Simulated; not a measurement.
# AgNMn3, HSE06: a self-consistent calculation at fixed positions

Program: an electronic-structure code (development build), plane waves with its own PAW datasets. The cell matches entry 1509463 of the Crystallography Open Database, at 1.018 times its volume per atom.

## Input

Lengths are in Å, energies in eV and positions fractional. Keys for the starting density, mixing and convergence are left out.

```yaml
crystal:
  lattice:
    - [4.043994, 0.0, 0.0]
    - [0.0, 4.043994, 0.0]
    - [0.0, 0.0, 4.043994]
  atoms:
    - { symbol: Ag, position: [0.0, 0.0, 0.0] }
    - { symbol: "N", position: [0.5, 0.5, 0.5] }
    - { symbol: Mn, position: [0.0, 0.5, 0.5], spin: 4.5 }
    - { symbol: Mn, position: [0.5, 0.0, 0.5], spin: 4.5 }
    - { symbol: Mn, position: [0.5, 0.5, 0.0], spin: 4.5 }
kpoints:
  mp_grid: { grid: [3, 3, 3], shift: [0, 0, 0] }
magnetization:
  spin_polarized: true
scf:
  occupations: { method: fermi_dirac }
  lower_state_search: full
hamiltonian:
  pseudopotentials: { kind: paw }
  xc: hse06
basis:
  ecutwfc: 420
```

## Result

The hybrid ran on the mesh above. Its free energy and density were then corrected to a 5×5×5 mesh, by adding the change that a PBE run showed between the two meshes.

- Free energy: -19672.9637 eV per cell, -3934.5927 eV per atom (its zero depends on the PAW datasets)
- Valence electrons: 69
- Spin: collinear
- Total spin moment of the cell: about 4.3 μB

Electrons near each atom are the smooth valence density's integral over a sphere (radii in Å: Ag 1.40, N 1.02, Mn 1.40). The spheres may overlap, only waves up to 11 Å⁻¹ are summed, and the values aren't ionic charges. The spin moments are the program's own, from other spheres that don't overlap.

| Atom | Electrons | Spin moment, μB |
|---|---|---|
| Ag 1 | 18.28 | 0.02 |
| N 2 | 5.11 | -0.04 |
| Mn 3 | 14.52 | -3.57 |
| Mn 4 | 14.50 | 3.67 |
| Mn 5 | 14.50 | 3.67 |

Long-wave Fourier components of the smooth valence density, as its integral over the cell times exp(-iG·r), in electrons:

| h k l | d, Å | Re | Im |
|---|---|---|---|
| 0 0 1 | 4.044 | -0.97 | 0.00 |
| 0 1 0 | 4.044 | -0.97 | 0.00 |
| 1 0 0 | 4.044 | -0.93 | 0.00 |
| 0 1 1 | 2.860 | 5.42 | 0.00 |
| 0 1 -1 | 2.860 | 5.42 | 0.00 |
| 1 0 1 | 2.860 | 5.41 | 0.00 |
| 1 0 -1 | 2.860 | 5.41 | 0.00 |
| 1 1 0 | 2.860 | 5.42 | 0.00 |
| 1 -1 0 | 2.860 | 5.42 | 0.00 |
| 1 1 1 | 2.335 | 33.3 | 0.00 |
| 1 1 -1 | 2.335 | 33.3 | 0.00 |
| 1 -1 1 | 2.335 | 33.3 | 0.00 |
| 1 -1 -1 | 2.335 | 33.3 | 0.00 |
| 0 0 2 | 2.022 | 33.5 | 0.00 |

This state isn't known to be the ground state.
